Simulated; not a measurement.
# Co4F12, a composed functional: a self-consistent calculation at fixed positions

Program: an electronic-structure code (development build), plane waves with its own PAW datasets. The cell is a slab in vacuum. It was generated, and needn't be a real material.

## Input

Lengths are in Å, energies in eV and positions fractional. Keys for the starting density, mixing and convergence are left out.

```yaml
crystal:
  lattice:
    - [5.011302, 0.0, 0.0]
    - [0.043007, -5.279538, 0.0]
    - [0.0, 0.0, 23.01067466]
  atoms:
    - { symbol: Co, position: [0.646267, 0.667916, 0.4498271] }
    - { symbol: Co, position: [0.150086, 0.199215, 0.60825879] }
    - { symbol: Co, position: [0.158651, 0.186154, 0.44599881] }
    - { symbol: Co, position: [0.643078, 0.691279, 0.61211735] }
    - { symbol: F, position: [0.851048, 0.355906, 0.46829817] }
    - { symbol: F, position: [0.37044, 0.881816, 0.62448452] }
    - { symbol: F, position: [0.337037, 0.469127, 0.4287528] }
    - { symbol: F, position: [0.85974, 0.9772, 0.59048037] }
    - { symbol: F, position: [0.744934, 0.646463, 0.36939378] }
    - { symbol: F, position: [0.253793, 0.181281, 0.53123264] }
    - { symbol: F, position: [0.454873, 0.942178, 0.43485492] }
    - { symbol: F, position: [0.949853, 0.475359, 0.58710257] }
    - { symbol: F, position: [0.966121, 0.881485, 0.46569404] }
    - { symbol: F, position: [0.458203, 0.398752, 0.63060622] }
    - { symbol: F, position: [0.0529, 0.163291, 0.37103905] }
    - { symbol: F, position: [0.527437, 0.678659, 0.52861516] }
kpoints:
  mp_grid: { grid: [4, 4, 1], shift: [0.5, 0.5, 0.0] }
magnetization:
  spin_polarized: false
scf:
  occupations: { method: fermi_dirac, width: 0.139 }
  lower_state_search: "off"
hamiltonian:
  pseudopotentials: { kind: paw }
  xc: { exchange: { b88: 0.24, pbe: 0.76 }, correlation: lyp }
efield:
  axis: 3
  dipole_correction: true
basis:
  ecutwfc: 420
```

## Result

- Free energy: -30222.3636 eV per cell, -1888.8977 eV per atom (its zero depends on the PAW datasets)
- Energy extrapolated to zero smearing: -30221.8413 eV per cell
- Valence electrons: 152
- k-points at the start of the run: 8
- Spin: not polarised

Electrons near each atom are the smooth valence density's integral over a sphere (radii in Å: Co 1.39, F 0.96). The spheres may overlap, only waves up to 11 Å⁻¹ are summed, and the values aren't ionic charges.

| Atom | Electrons |
|---|---|
| Co 1 | 17.29 |
| Co 2 | 17.06 |
| Co 3 | 17.52 |
| Co 4 | 17.36 |
| F 5 | 6.66 |
| F 6 | 6.75 |
| F 7 | 6.68 |
| F 8 | 6.67 |
| F 9 | 6.50 |
| F 10 | 6.67 |
| F 11 | 6.71 |
| F 12 | 6.68 |
| F 13 | 6.64 |
| F 14 | 6.69 |
| F 15 | 6.55 |
| F 16 | 6.65 |

Long-wave Fourier components of the smooth valence density, as the integral over the cell of the density times exp(-iG·r), in electrons:

| h k l | d, Å | Re | Im |
|---|---|---|---|
| 0 0 1 | 23.011 | -129 | 11.7 |
| 0 0 2 | 11.505 | 71.4 | -13.8 |
| 0 0 3 | 7.670 | -6.63 | 1.95 |
| 0 0 4 | 5.753 | -38.0 | 20.4 |
| 0 1 0 | 5.279 | -2.83 | -0.56 |
| 0 1 1 | 5.146 | 1.33 | 0.65 |
| 0 1 -1 | 5.146 | 2.76 | 0.56 |
| 1 0 0 | 5.011 | -1.98 | -2.19 |
| 1 0 1 | 4.896 | 3.89 | -4.27 |
| 1 0 -1 | 4.896 | -1.79 | 8.35 |
| 0 1 2 | 4.798 | 0.64 | -0.97 |
| 0 1 -2 | 4.798 | -1.22 | -0.29 |
| 0 0 5 | 4.602 | 49.6 | -43.8 |
| 1 0 2 | 4.594 | -1.94 | 5.34 |

This state isn't known to be the ground state. Spin polarisation was switched off, and a magnetic state may lie much lower.
